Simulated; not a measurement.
# Sr, r2SCAN0: a self-consistent calculation at fixed positions

Program: an electronic-structure code (development build), plane waves with its own PAW datasets. The system is an isolated atom, molecule or cluster in a periodic box.

## Input

Lengths are in Å, energies in eV and positions fractional. Keys for the starting density, mixing and convergence are left out.

```yaml
crystal:
  lattice:
    - [11.506652, 0.0, 0.0]
    - [0.0, 10.83203, 0.0]
    - [0.0, 0.0, 11.417033]
  atoms:
    - { symbol: Sr, position: [0.5, 0.5, 0.5], spin: 1.0 }
kpoints:
  mp_grid: { grid: [1, 1, 1], shift: [0, 0, 0] }
magnetization:
  spin_polarized: true
scf:
  occupations: { method: cold, width: 0.0269 }
hamiltonian:
  pseudopotentials: { kind: paw }
  xc: r2scan0
basis:
  ecutwfc: 500
total_charge: 1
```

## Result

- Free energy: -3549.7986 eV per cell, -3549.7986 eV per atom (its zero depends on the PAW datasets)
- Valence electrons: 9
- k-points at the start of the run: 1
- Spin: collinear
- Total spin moment of the cell: about 1.0 μB

Electrons near each atom are the smooth valence density's integral over a sphere (radii in Å: Sr 1.40). The spheres may overlap, only waves up to 11 Å⁻¹ are summed, and the values aren't ionic charges. The spin moments are the program's own, from other spheres that don't overlap.

| Atom | Electrons | Spin moment, μB |
|---|---|---|
| Sr 1 | 7.81 | 1.00 |

Long-wave Fourier components of the smooth valence density, as its integral over the cell times exp(-iG·r), in electrons:

| h k l | d, Å | Re | Im |
|---|---|---|---|
| 1 0 0 | 11.507 | -8.50 | 0.00 |
| 0 0 1 | 11.417 | -8.49 | 0.00 |
| 0 1 0 | 10.832 | -8.44 | 0.00 |
| 1 0 1 | 8.105 | 8.04 | 0.00 |
| 1 0 -1 | 8.105 | 8.04 | 0.00 |
| 1 1 0 | 7.887 | 7.99 | 0.00 |
| 1 -1 0 | 7.887 | 7.99 | 0.00 |
| 0 1 1 | 7.858 | 7.99 | 0.00 |
| 0 1 -1 | 7.858 | 7.99 | 0.00 |
| 1 1 1 | 6.489 | -7.59 | 0.00 |
| 1 1 -1 | 6.489 | -7.59 | 0.00 |
| 1 -1 1 | 6.489 | -7.59 | 0.00 |
| 1 -1 -1 | 6.489 | -7.59 | 0.00 |
| 2 0 0 | 5.753 | 7.28 | 0.00 |

This state isn't known to be the ground state.
